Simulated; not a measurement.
# F3S2Yb3, a composed functional: a self-consistent calculation at fixed positions

Program: an electronic-structure code (development build), plane waves with its own PAW datasets. The cell is a crystal's, with a point defect. It was generated, and needn't be a real material.

## Input

Lengths are in Å, energies in eV and positions fractional. Keys for the starting density, mixing and convergence are left out.

```yaml
crystal:
  lattice:
    - [-0.000734, 3.848663, -0.025543]
    - [3.847518, -0.000734, 0.076332]
    - [1.736418, 1.986532, -9.408947]
  atoms:
    - { symbol: F, position: [0.967514, 0.447662, 0.149464] }
    - { symbol: F, position: [0.435303, 0.913792, 0.156803] }
    - { symbol: F, position: [0.53211, 0.038805, 0.847881] }
    - { symbol: S, position: [0.205643, 0.139042, 0.628873] }
    - { symbol: S, position: [0.78246, 0.874968, 0.37593] }
    - { symbol: Yb, position: [0.935221, 0.048578, 0.002722] }
    - { symbol: Yb, position: [0.338616, 0.342147, 0.301532] }
    - { symbol: Yb, position: [0.660761, 0.673311, 0.681813] }
kpoints:
  mp_grid: { grid: [5, 5, 2], shift: [0.5, 0.5, 0.0] }
magnetization:
  spin_polarized: false
scf:
  occupations: { method: fermi_dirac }
  lower_state_search: "off"
hamiltonian:
  pseudopotentials: { kind: paw }
  xc: { exchange: { pbe: 0.29, rpbe: 0.71 }, correlation: pbesol }
basis:
  ecutwfc: 420
```

## Result

- Free energy: -45713.3306 eV per cell, -5714.1663 eV per atom (its zero depends on the PAW datasets)
- Energy extrapolated to zero smearing: -45713.1268 eV per cell
- Valence electrons: 105
- k-points at the start of the run: 26
- Spin: not polarised

Electrons near each atom are the smooth valence density's integral over a sphere (radii in Å: F 0.96, S 1.32, Yb 1.40). The spheres may overlap, only waves up to 11 Å⁻¹ are summed, and the values aren't ionic charges.

| Atom | Electrons |
|---|---|
| F 1 | 6.75 |
| F 2 | 6.77 |
| F 3 | 6.73 |
| S 4 | 5.45 |
| S 5 | 5.48 |
| Yb 6 | 22.08 |
| Yb 7 | 22.07 |
| Yb 8 | 22.07 |

Long-wave Fourier components of the smooth valence density, as its integral over the cell times exp(-iG·r), in electrons:

| h k l | d, Å | Re | Im |
|---|---|---|---|
| 0 0 1 | 9.428 | 9.82 | -6.81 |
| 0 0 2 | 4.714 | -15.9 | -9.69 |
| 0 1 0 | 3.797 | 9.55 | -5.13 |
| 1 0 1 | 3.780 | -5.79 | 1.00 |
| 1 0 0 | 3.761 | -6.28 | 7.42 |
| 0 1 1 | 3.739 | 0.37 | -1.16 |
| 0 1 -1 | 3.340 | 45.3 | -13.4 |
| 1 0 2 | 3.302 | 43.4 | 4.22 |
| 1 0 -1 | 3.263 | 43.3 | 9.86 |
| 0 1 2 | 3.224 | 44.6 | 2.26 |
| 0 0 3 | 3.143 | 35.2 | 2.30 |
| 0 1 -2 | 2.748 | 7.64 | -8.76 |
| 1 1 1 | 2.720 | 36.0 | 1.10 |
| 1 -1 0 | 2.720 | 31.0 | 13.3 |

This state isn't known to be the ground state.
